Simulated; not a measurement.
# Ag4Ho2, PBE: a self-consistent calculation at fixed positions

Program: an electronic-structure code (development build), plane waves with its own PAW datasets. The cell is a slab in vacuum. It was generated, and needn't be a real material.

## Input

Lengths are in Å, energies in eV and positions fractional. Keys for the starting density, mixing and convergence are left out.

```yaml
crystal:
  lattice:
    - [3.70694, 0.0, 0.0]
    - [1.825116, -7.25473, 0.0]
    - [0.0, 0.0, 19.69328688]
  atoms:
    - { symbol: Ag, position: [0.298069, 0.51648, 0.43161916] }
    - { symbol: Ag, position: [0.060357, 0.98966, 0.56518231] }
    - { symbol: Ag, position: [0.644919, 0.868996, 0.44902379] }
    - { symbol: Ag, position: [0.480777, 0.243497, 0.56838084] }
    - { symbol: Ho, position: [0.909414, 0.247323, 0.44297187] }
    - { symbol: Ho, position: [0.731085, 0.575297, 0.56275874] }
kpoints:
  mp_grid: { grid: [5, 3, 1], shift: [0.5, 0.5, 0.0] }
magnetization:
  spin_polarized: true
scf:
  occupations: { method: gaussian, width: 0.0285 }
hamiltonian:
  pseudopotentials: { kind: paw }
  xc: pbe
efield:
  axis: 3
  dipole_correction: true
  amplitude: -0.086
basis:
  ecutwfc: 420
```

## Result

- Free energy: -52998.6041 eV per cell, -8833.1007 eV per atom (its zero depends on the PAW datasets)
- Energy extrapolated to zero smearing: -52998.6014 eV per cell
- Valence electrons: 118
- k-points at the start of the run: 8
- Spin: collinear
- Total spin moment of the cell: about 7.2 μB

Electrons near each atom are the smooth valence density's integral over a sphere (radii in Å: Ag 1.40, Ho 1.40). The spheres may overlap, only waves up to 11 Å⁻¹ are summed, and the values aren't ionic charges. The spin moments are the program's own, from other spheres that don't overlap.

| Atom | Electrons | Spin moment, μB |
|---|---|---|
| Ag 1 | 18.12 | 0.01 |
| Ag 2 | 18.07 | 0.01 |
| Ag 3 | 17.93 | 0.01 |
| Ag 4 | 18.17 | 0.01 |
| Ho 5 | 18.96 | 3.44 |
| Ho 6 | 18.84 | 3.40 |

Long-wave Fourier components of the smooth valence density, as its integral over the cell times exp(-iG·r), in electrons:

| h k l | d, Å | Re | Im |
|---|---|---|---|
| 0 0 1 | 19.693 | -108 | 2.28 |
| 0 0 2 | 9.847 | 79.9 | -3.48 |
| 0 1 0 | 7.255 | -3.81 | -12.1 |
| 0 1 1 | 6.808 | 4.90 | 15.0 |
| 0 1 -1 | 6.808 | 1.21 | 6.45 |
| 0 0 3 | 6.564 | -41.5 | 2.97 |
| 0 1 2 | 5.841 | -4.13 | -14.3 |
| 0 1 -2 | 5.841 | 2.07 | 0.03 |
| 0 0 4 | 4.923 | 1.30 | -0.78 |
| 0 1 3 | 4.868 | 1.79 | 9.97 |
| 0 1 -3 | 4.868 | -5.01 | -5.54 |
| 0 1 4 | 4.074 | 1.36 | -3.21 |
| 0 1 -4 | 4.074 | 6.80 | 8.72 |
| 0 0 5 | 3.939 | 32.9 | -2.54 |

This state isn't known to be the ground state. An open f shell has many self-consistent states, and a run often ends in a higher one.
